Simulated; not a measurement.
# Fe2F4SrRh, PBE +U: a self-consistent calculation at fixed positions

Program: an electronic-structure code (development build), plane waves with its own PAW datasets. The cell is a stack of two films. It was generated, and needn't be a real material.

## Input

Lengths are in Å, energies in eV and positions fractional. Keys for the starting density, mixing and convergence are left out.

```yaml
crystal:
  lattice:
    - [4.153944, -0.056894, -0.029535]
    - [-0.047426, 3.416051, 0.055605]
    - [-0.060387, 0.136386, 8.524731]
  atoms:
    - { symbol: Fe, position: [0.530691, 0.663088, 0.532274], spin: -0.7 }
    - { symbol: Fe, position: [0.018343, 0.163624, 0.236785], spin: 0.7 }
    - { symbol: F, position: [0.821059, 0.675727, 0.115335] }
    - { symbol: F, position: [0.326646, 0.161397, 0.052934] }
    - { symbol: F, position: [0.220851, 0.662423, 0.354592] }
    - { symbol: F, position: [0.73193, 0.174127, 0.413044] }
    - { symbol: Sr, position: [0.860083, 0.760451, 0.895137] }
    - { symbol: Rh, position: [0.366948, 0.252037, 0.699183], spin: 3.24 }
kpoints:
  mp_grid: { grid: [4, 5, 2], shift: [0.0, 0.0, 0.0] }
magnetization:
  spin_polarized: true
scf:
  occupations: { method: fermi_dirac }
hamiltonian:
  pseudopotentials: { kind: paw }
  xc: pbe
  hubbard:
    projectors: all-electron-ortho-atomic
    sites: [{ species: Rh, l: d, u_eff: 2.02 }]
basis:
  ecutwfc: 420
```

## Result

- Free energy: -22139.5441 eV per cell, -2767.4430 eV per atom (its zero depends on the PAW datasets)
- Energy extrapolated to zero smearing: -22139.4931 eV per cell
- Valence electrons: 87
- k-points at the start of the run: 22
- Spin: collinear
- Total spin moment of the cell: about -0.6 μB

Electrons near each atom are the smooth valence density's integral over a sphere (radii in Å: Fe 1.40, F 0.96, Sr 1.40, Rh 1.40). The spheres may overlap, only waves up to 11 Å⁻¹ are summed, and the values aren't ionic charges. The spin moments are the program's own, from other spheres that don't overlap.

| Atom | Electrons | Spin moment, μB |
|---|---|---|
| Fe 1 | 15.80 | -3.16 |
| Fe 2 | 15.37 | 3.29 |
| F 3 | 6.83 | 0.06 |
| F 4 | 6.68 | 0.05 |
| F 5 | 6.73 | 0.01 |
| F 6 | 6.73 | 0.03 |
| Sr 7 | 8.46 | -0.01 |
| Rh 8 | 16.45 | -0.70 |

Eigenvalues of the Hubbard occupation matrices (spin up; spin down):

- Rh 8 4d: 0.69 0.70 0.76 0.85 0.89; 0.94 0.95 0.97 0.98 0.98

Long-wave Fourier components of the smooth valence density, as its integral over the cell times exp(-iG·r), in electrons:

| h k l | d, Å | Re | Im |
|---|---|---|---|
| 0 0 1 | 8.521 | -10.1 | -7.02 |
| 0 0 2 | 4.260 | -3.18 | -7.85 |
| 1 0 0 | 4.152 | -4.66 | -3.87 |
| 1 0 -1 | 3.753 | 13.5 | 23.6 |
| 1 0 1 | 3.713 | 22.2 | -20.4 |
| 0 1 0 | 3.414 | 0.20 | -6.47 |
| 0 1 1 | 3.204 | 5.94 | -7.95 |
| 0 1 -1 | 3.135 | 8.52 | 3.02 |
| 1 0 -2 | 2.994 | -11.6 | 1.58 |
| 1 0 2 | 2.954 | -21.9 | 20.3 |
| 0 0 3 | 2.840 | 0.24 | -1.28 |
| 0 1 2 | 2.707 | -12.6 | 21.8 |
| 1 -1 0 | 2.673 | 20.3 | 2.60 |
| 0 1 -2 | 2.623 | -0.79 | 17.8 |

This state isn't known to be the ground state.
